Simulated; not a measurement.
# O2Rb, r2SCAN: a self-consistent calculation at fixed positions

Program: an electronic-structure code (development build), plane waves with its own PAW datasets. The cell is a crystal's, with a point defect. It was generated, and needn't be a real material.

## Input

Lengths are in Å, energies in eV and positions fractional. Keys for the starting density, mixing and convergence are left out.

```yaml
crystal:
  lattice:
    - [3.691217, 0.029126, -0.031776]
    - [-1.820384, 3.066924, -0.035572]
    - [-1.895653, 0.903294, 6.779415]
  atoms:
    - { symbol: O, position: [0.221264, 0.782143, 0.661172] }
    - { symbol: O, position: [0.770618, 0.233265, 0.326194] }
    - { symbol: Rb, position: [0.976099, 0.996625, 0.99554] }
kpoints:
  mp_grid: { grid: [6, 6, 3], shift: [0.0, 0.5, 0.5] }
magnetization:
  spin_polarized: false
scf:
  occupations: { method: fermi_dirac }
  lower_state_search: "off"
hamiltonian:
  pseudopotentials: { kind: paw }
  xc: r2scan
basis:
  ecutwfc: 500
```

## Result

- Free energy: -4405.5184 eV per cell, -1468.5061 eV per atom (its zero depends on the PAW datasets)
- Energy extrapolated to zero smearing: -4405.3195 eV per cell
- Valence electrons: 21
- k-points at the start of the run: 54
- Spin: not polarised

Electrons near each atom are the smooth valence density's integral over a sphere (radii in Å: O 0.95, Rb 1.40). The spheres may overlap, only waves up to 11 Å⁻¹ are summed, and the values aren't ionic charges.

| Atom | Electrons |
|---|---|
| O 1 | 5.16 |
| O 2 | 5.16 |
| Rb 3 | 7.45 |

Long-wave Fourier components of the smooth valence density, as the integral over the cell of the density times exp(-iG·r), in electrons:

| h k l | d, Å | Re | Im |
|---|---|---|---|
| 0 0 1 | 6.777 | 1.52 | -0.03 |
| 0 0 2 | 3.389 | -0.01 | -0.11 |
| 1 0 0 | 3.134 | 5.71 | 0.70 |
| 1 -1 -1 | 3.106 | 6.17 | 0.50 |
| 1 0 -1 | 3.070 | -3.91 | 0.64 |
| 0 1 0 | 3.060 | 5.61 | 0.02 |
| 1 -1 0 | 3.006 | -4.05 | -0.07 |
| 0 1 1 | 2.921 | -3.90 | 0.27 |
| 0 1 -1 | 2.673 | 9.75 | -0.57 |
| 1 -1 -2 | 2.671 | 9.48 | 0.23 |
| 1 0 1 | 2.663 | 9.67 | 1.03 |
| 1 0 -2 | 2.548 | 8.96 | 0.00 |
| 1 -1 1 | 2.490 | 8.40 | 1.10 |
| 0 1 2 | 2.417 | 8.42 | 0.40 |

This state isn't known to be the ground state.
